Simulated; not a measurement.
# Fe2Cr4S8, r2SCAN: a self-consistent calculation at fixed positions

Program: an electronic-structure code (development build), plane waves with its own PAW datasets. The cell matches entry 9012149 of the Crystallography Open Database, at 0.970 times its volume per atom.

## Input

Lengths are in Å, energies in eV and positions fractional. Keys for the starting density, mixing and convergence are left out.

```yaml
crystal:
  lattice:
    - [0.0, 4.94778223, 4.94778223]
    - [4.94778223, 0.0, 4.94778223]
    - [4.94778223, 4.94778223, 0.0]
  atoms:
    - { symbol: Fe, position: [0.0, 0.0, 0.0] }
    - { symbol: Fe, position: [0.25, 0.25, 0.25] }
    - { symbol: Cr, position: [0.625, 0.625, 0.625] }
    - { symbol: Cr, position: [0.125, 0.625, 0.625] }
    - { symbol: Cr, position: [0.625, 0.625, 0.125] }
    - { symbol: Cr, position: [0.625, 0.125, 0.625] }
    - { symbol: S, position: [0.383, 0.383, 0.383] }
    - { symbol: S, position: [0.399, 0.867, 0.867] }
    - { symbol: S, position: [0.383, 0.383, 0.851] }
    - { symbol: S, position: [0.867, 0.399, 0.867] }
    - { symbol: S, position: [0.851, 0.383, 0.383] }
    - { symbol: S, position: [0.867, 0.867, 0.867] }
    - { symbol: S, position: [0.383, 0.851, 0.383] }
    - { symbol: S, position: [0.867, 0.867, 0.399] }
kpoints:
  mp_grid: { grid: [3, 3, 3], shift: [0.0, 0.0, 0.0] }
magnetization:
  spin_polarized: false
scf:
  occupations: { method: methfessel_paxton, width: 0.021 }
  lower_state_search: "off"
hamiltonian:
  pseudopotentials: { kind: paw }
  xc: r2scan
basis:
  ecutwfc: 500
```

## Result

- Free energy: -29751.5591 eV per cell, -2125.1114 eV per atom (its zero depends on the PAW datasets)
- Energy extrapolated to zero smearing: -29751.5584 eV per cell
- Valence electrons: 136
- k-points at the start of the run: 4
- Spin: not polarised

Electrons near each atom are the smooth valence density's integral over a sphere (radii in Å: Fe 1.40, Cr 1.40, S 1.32). The spheres may overlap, only waves up to 11 Å⁻¹ are summed, and the values aren't ionic charges.

| Atom | Electrons |
|---|---|
| Fe 1 | 15.75 |
| Fe 2 | 15.75 |
| Cr 3 | 13.47 |
| Cr 4 | 13.47 |
| Cr 5 | 13.47 |
| Cr 6 | 13.47 |
| S 7 | 5.47 |
| S 8 | 5.47 |
| S 9 | 5.47 |
| S 10 | 5.47 |
| S 11 | 5.47 |
| S 12 | 5.47 |
| S 13 | 5.47 |
| S 14 | 5.47 |

Long-wave Fourier components of the smooth valence density, as its integral over the cell times exp(-iG·r), in electrons:

| h k l | d, Å | Re | Im |
|---|---|---|---|
| 0 0 1 | 5.713 | -5.01 | 5.01 |
| 0 1 0 | 5.713 | -5.01 | 5.01 |
| 1 0 0 | 5.713 | -5.01 | 5.01 |
| 1 1 1 | 5.713 | -5.01 | -5.01 |
| 0 1 -1 | 3.499 | 24.8 | 0.00 |
| 1 0 -1 | 3.499 | 24.8 | 0.00 |
| 1 1 2 | 3.499 | 24.8 | 0.00 |
| 1 2 1 | 3.499 | 24.8 | 0.00 |
| 1 -1 0 | 3.499 | 24.8 | 0.00 |
| 2 1 1 | 3.499 | 24.8 | 0.00 |
| 0 1 2 | 2.984 | 24.2 | 24.2 |
| 0 2 1 | 2.984 | 24.2 | 24.2 |
| 1 0 2 | 2.984 | 24.2 | 24.2 |
| 1 1 -1 | 2.984 | 24.2 | -24.2 |

This state isn't known to be the ground state.
